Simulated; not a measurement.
# NiO2Ti, HSE06: a self-consistent calculation at fixed positions

Program: an electronic-structure code (development build), plane waves with its own PAW datasets. The cell is a known structure type with other elements put in, at an estimated volume. It was generated, and needn't be a real material.

## Input

Lengths are in Å, energies in eV and positions fractional. Keys for the starting density, mixing and convergence are left out.

```yaml
crystal:
  lattice:
    - [1.55165772, 2.68754559, 0.0]
    - [-1.55165772, 2.68754559, 0.0]
    - [-1.55165772, 0.89584548, 5.85176155]
  atoms:
    - { symbol: Ni, position: [0.5, 0.0, 0.5], spin: 2.0 }
    - { symbol: O, position: [0.104, 0.792, 0.312] }
    - { symbol: O, position: [0.896, 0.208, 0.688] }
    - { symbol: Ti, position: [0.0, 0.0, 0.0], spin: 1.0 }
kpoints:
  mp_grid: { grid: [7, 7, 3], shift: [0, 0, 0] }
magnetization:
  spin_polarized: true
scf:
  occupations: { method: fermi_dirac }
hamiltonian:
  pseudopotentials: { kind: paw }
  xc: hse06
basis:
  ecutwfc: 420
```

## Result

- Free energy: -9472.5336 eV per cell, -2368.1334 eV per atom (its zero depends on the PAW datasets)
- Energy extrapolated to zero smearing: -9472.5222 eV per cell
- Valence electrons: 42
- k-points at the start of the run: 44
- Spin: collinear
- Total spin moment of the cell: about 1.8 μB

Electrons near each atom are the smooth valence density's integral over a sphere (radii in Å: Ni 1.38, O 0.95, Ti 1.40). The spheres may overlap, only waves up to 11 Å⁻¹ are summed, and the values aren't ionic charges. The spin moments are the program's own, from other spheres that don't overlap.

| Atom | Electrons | Spin moment, μB |
|---|---|---|
| Ni 1 | 17.44 | 1.72 |
| O 2 | 5.78 | 0.10 |
| O 3 | 5.78 | 0.10 |
| Ti 4 | 11.50 | -0.08 |

Long-wave Fourier components of the smooth valence density, as its integral over the cell times exp(-iG·r), in electrons:

| h k l | d, Å | Re | Im |
|---|---|---|---|
| 0 0 1 | 5.852 | -10.5 | 0.00 |
| 0 0 2 | 2.926 | 13.9 | 0.00 |
| 0 1 1 | 2.657 | 0.40 | 0.00 |
| 1 0 0 | 2.657 | 0.40 | 0.00 |
| 1 1 0 | 2.657 | 0.40 | 0.00 |
| 0 1 0 | 2.570 | 20.8 | 0.00 |
| 1 0 -1 | 2.570 | 20.8 | 0.00 |
| 1 1 1 | 2.570 | 20.8 | 0.00 |
| 0 1 2 | 2.292 | 11.0 | 0.00 |
| 1 0 1 | 2.292 | 11.0 | 0.00 |
| 1 1 -1 | 2.292 | 11.0 | 0.00 |
| 0 1 -1 | 2.134 | -12.4 | 0.00 |
| 1 0 -2 | 2.134 | -12.4 | 0.00 |
| 1 1 2 | 2.134 | -12.4 | 0.00 |

This state isn't known to be the ground state. A hybrid can settle in a wrong state on a partly filled d or f shell, so these values are doubtful.
